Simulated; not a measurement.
# F6CoSn, PBE with spin-orbit coupling: a self-consistent calculation at fixed positions

Program: an electronic-structure code (development build), plane waves with its own PAW datasets. The cell matches entry 1537435 of the Crystallography Open Database, at 1.026 times its volume per atom.

## Input

Lengths are in Å, energies in eV and positions fractional. Keys for the starting density, mixing and convergence are left out.

```yaml
crystal:
  lattice:
    - [2.62758954, 1.51704343, 4.68370483]
    - [-2.62758954, 1.51704343, 4.68370483]
    - [0.0, -3.03407679, 4.68370483]
  atoms:
    - { symbol: F, position: [0.421, 0.809, 0.019] }
    - { symbol: F, position: [0.019, 0.421, 0.809] }
    - { symbol: F, position: [0.809, 0.019, 0.421] }
    - { symbol: F, position: [0.579, 0.191, 0.981] }
    - { symbol: F, position: [0.981, 0.579, 0.191] }
    - { symbol: F, position: [0.191, 0.981, 0.579] }
    - { symbol: Co, position: [0.5, 0.5, 0.5], spin: 3, spin_axis: [0.0, -0.54369, 0.83929] }
    - { symbol: Sn, position: [0.0, 0.0, 0.0] }
kpoints:
  mp_grid: { grid: [4, 4, 4], shift: [0.0, 0.0, 0.0] }
magnetization:
  noncollinear: true
  spin_orbit: true
scf:
  occupations: { method: cold, width: 0.0489 }
hamiltonian:
  pseudopotentials: { kind: paw_fr }
  xc: pbe
basis:
  ecutwfc: 420
```

## Result

- Free energy: -16001.7843 eV per cell, -2000.2230 eV per atom (its zero depends on the PAW datasets)
- Energy extrapolated to zero smearing: -16001.7843 eV per cell
- Valence electrons: 73
- k-points at the start of the run: 36
- Spin: spinor wavefunctions
- Total spin moment of the cell: about (0.0, -1.6, 2.5) μB

Electrons near each atom are the smooth valence density's integral over a sphere (radii in Å: F 0.96, Co 1.39, Sn 1.40). The spheres may overlap, only waves up to 11 Å⁻¹ are summed, and the values aren't ionic charges. The spin moments are the program's own, under a smooth weight round each atom that overlaps its neighbours', so an atom can show some of a neighbour's spin and they needn't add up to the total.

| Atom | Electrons | Spin moment (x, y, z), μB |
|---|---|---|
| F 1 | 6.68 | 0.00, -0.03, 0.04 |
| F 2 | 6.68 | 0.00, -0.03, 0.04 |
| F 3 | 6.68 | 0.00, -0.03, 0.04 |
| F 4 | 6.68 | 0.00, -0.03, 0.04 |
| F 5 | 6.68 | 0.00, -0.03, 0.04 |
| F 6 | 6.68 | 0.00, -0.03, 0.04 |
| Co 7 | 15.38 | 0.00, -1.42, 2.21 |
| Sn 8 | 12.73 | 0.00, 0.00, 0.01 |

Long-wave Fourier components of the smooth valence density, as its integral over the cell times exp(-iG·r), in electrons:

| h k l | d, Å | Re | Im |
|---|---|---|---|
| 1 1 1 | 4.684 | -3.67 | 0.00 |
| 0 1 0 | 4.330 | 2.02 | 0.00 |
| 1 0 0 | 4.330 | 2.02 | 0.00 |
| 0 0 1 | 4.330 | 2.02 | 0.00 |
| 1 1 0 | 3.820 | 18.9 | 0.00 |
| 0 1 1 | 3.820 | 18.9 | 0.00 |
| 1 0 1 | 3.820 | 18.9 | 0.00 |
| 1 2 1 | 2.781 | 23.0 | 0.00 |
| 2 1 1 | 2.781 | 23.0 | 0.00 |
| 1 1 2 | 2.781 | 23.0 | 0.00 |
| 0 1 -1 | 2.628 | 5.27 | 0.00 |
| 1 0 -1 | 2.628 | 5.27 | 0.00 |
| 1 -1 0 | 2.628 | 5.27 | 0.00 |
| 2 2 1 | 2.391 | -8.99 | 0.00 |

This state isn't known to be the ground state.
